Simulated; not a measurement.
# Ni2N3C4S4, PBE +U: a self-consistent calculation at fixed positions

Program: an electronic-structure code (development build), plane waves with its own PAW datasets. The cell is a crystal's, with a point defect. It was generated, and needn't be a real material.

## Input

Lengths are in Å, energies in eV and positions fractional. Keys for the starting density, mixing and convergence are left out.

```yaml
crystal:
  lattice:
    - [0.058373, 7.412066, -0.007811]
    - [5.228713, -1.810647, -0.03138]
    - [1.887721, 0.021295, -5.887234]
  atoms:
    - { symbol: Ni, position: [0.99976, 0.994508, 0.008947], spin: 2.0 }
    - { symbol: Ni, position: [0.48885, 0.016861, 0.989406], spin: -2.0 }
    - { symbol: "N", position: [0.469808, 0.770887, 0.814639] }
    - { symbol: "N", position: [0.941983, 0.759652, 0.827573] }
    - { symbol: "N", position: [0.064534, 0.253773, 0.167999] }
    - { symbol: C, position: [0.382102, 0.504395, 0.807405] }
    - { symbol: C, position: [0.869416, 0.534107, 0.800972] }
    - { symbol: C, position: [0.101799, 0.469104, 0.236746] }
    - { symbol: C, position: [0.632016, 0.490133, 0.197757] }
    - { symbol: S, position: [0.311853, 0.252852, 0.741816] }
    - { symbol: S, position: [0.809022, 0.228341, 0.760855] }
    - { symbol: S, position: [0.184358, 0.749574, 0.246485] }
    - { symbol: S, position: [0.695183, 0.756669, 0.252842] }
kpoints:
  mp_grid: { grid: [3, 4, 3], shift: [0.5, 0.5, 0.0] }
magnetization:
  spin_polarized: true
scf:
  occupations: { method: fermi_dirac }
hamiltonian:
  pseudopotentials: { kind: paw }
  xc: pbe
  hubbard:
    sites: [{ species: Ni, l: d, u_eff: 6.54 }]
    projectors: all-electron-ortho-atomic
total_charge: 1
basis:
  ecutwfc: 420
```

## Result

- Free energy: -17433.2990 eV per cell, -1341.0230 eV per atom (its zero depends on the PAW datasets)
- Energy extrapolated to zero smearing: -17433.2980 eV per cell
- Valence electrons: 90
- k-points at the start of the run: 18
- Spin: collinear
- Total spin moment of the cell: about 0.0 μB

Electrons near each atom are the smooth valence density's integral over a sphere (radii in Å: Ni 1.38, N 1.02, C 1.06, S 1.32). The spheres may overlap, only waves up to 11 Å⁻¹ are summed, and the values aren't ionic charges. The spin moments are the program's own, from other spheres that don't overlap.

| Atom | Electrons | Spin moment, μB |
|---|---|---|
| Ni 1 | 17.71 | 1.52 |
| Ni 2 | 17.22 | -1.54 |
| N 3 | 4.83 | -0.04 |
| N 4 | 5.16 | 0.02 |
| N 5 | 5.00 | 0.03 |
| C 6 | 4.30 | 0.00 |
| C 7 | 4.43 | 0.00 |
| C 8 | 4.55 | 0.00 |
| C 9 | 3.65 | 0.01 |
| S 10 | 5.93 | 0.00 |
| S 11 | 5.53 | 0.01 |
| S 12 | 5.96 | 0.01 |
| S 13 | 5.75 | 0.00 |

Long-wave Fourier components of the smooth valence density, as its integral over the cell times exp(-iG·r), in electrons:

| h k l | d, Å | Re | Im |
|---|---|---|---|
| 1 0 0 | 6.980 | 4.61 | -1.39 |
| 0 0 1 | 5.875 | 42.5 | 4.23 |
| 0 1 0 | 4.982 | 20.5 | 3.07 |
| 1 -1 0 | 4.911 | 2.96 | 0.66 |
| 1 0 1 | 4.763 | 0.01 | -7.34 |
| 0 1 1 | 4.565 | 31.6 | 2.11 |
| 1 -1 -1 | 4.281 | -1.53 | -0.03 |
| 1 0 -1 | 4.268 | 3.58 | 5.81 |
| 1 1 0 | 3.532 | -2.74 | -2.07 |
| 2 0 0 | 3.490 | 28.6 | 3.20 |
| 1 1 1 | 3.482 | -3.90 | -1.57 |
| 2 -1 0 | 3.457 | 26.9 | 0.11 |
| 1 -1 1 | 3.404 | 4.05 | -3.67 |
| 0 1 -1 | 3.324 | 24.3 | -0.96 |

This state isn't known to be the ground state.
